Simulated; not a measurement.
# HoBi, a composed functional: a self-consistent calculation at fixed positions

Program: an electronic-structure code (development build), plane waves with its own PAW datasets. The cell is a known structure type with other elements put in, at an estimated volume. It was generated, and needn't be a real material.

## Input

Lengths are in Å, energies in eV and positions fractional. Keys for the starting density, mixing and convergence are left out.

```yaml
crystal:
  lattice:
    - [3.85183, 0.0, 0.0]
    - [0.0, 3.85183, 0.0]
    - [0.0, 0.0, 3.85183]
  atoms:
    - { symbol: Ho, position: [0.5, 0.5, 0.5] }
    - { symbol: Bi, position: [0.0, 0.0, 0.0] }
kpoints:
  mp_grid: { grid: [3, 3, 3], shift: [0, 0, 0] }
magnetization:
  spin_polarized: false
scf:
  occupations: { method: fermi_dirac }
hamiltonian:
  pseudopotentials: { kind: paw }
  xc:
    exchange: hjs_pbesol
    correlation: pbesol
    exx: { coeff: 0.286, omega: 0.24 }
basis:
  ecutwfc: 420
```

## Result

The hybrid ran on the mesh above. Its free energy and density were then corrected to a 5×5×5 mesh, by adding the change that a PBEsol run showed between the two meshes.

- Free energy: -23529.6167 eV per cell, -11764.8083 eV per atom (its zero depends on the PAW datasets)
- Valence electrons: 36
- Spin: not polarised

Electrons near each atom are the smooth valence density's integral over a sphere (radii in Å: Ho 1.40, Bi 1.40). The spheres may overlap, only waves up to 11 Å⁻¹ are summed, and the values aren't ionic charges.

| Atom | Electrons |
|---|---|
| Ho 1 | 18.79 |
| Bi 2 | 13.02 |

Long-wave Fourier components of the smooth valence density, as its integral over the cell times exp(-iG·r), in electrons:

| h k l | d, Å | Re | Im |
|---|---|---|---|
| 0 0 1 | 3.852 | -5.53 | 0.00 |
| 0 1 0 | 3.852 | -5.53 | 0.00 |
| 1 0 0 | 3.852 | -5.53 | 0.00 |
| 0 1 1 | 2.724 | 19.6 | 0.00 |
| 0 1 -1 | 2.724 | 19.6 | 0.00 |
| 1 0 1 | 2.724 | 19.6 | 0.00 |
| 1 0 -1 | 2.724 | 19.6 | 0.00 |
| 1 1 0 | 2.724 | 19.6 | 0.00 |
| 1 -1 0 | 2.724 | 19.6 | 0.00 |
| 1 1 1 | 2.224 | -5.44 | 0.00 |
| 1 1 -1 | 2.224 | -5.44 | 0.00 |
| 1 -1 1 | 2.224 | -5.44 | 0.00 |
| 1 -1 -1 | 2.224 | -5.43 | 0.00 |
| 0 0 2 | 1.926 | 12.9 | 0.00 |

A later search on this cell and these settings reached a lower state, so the state above isn't the ground state.
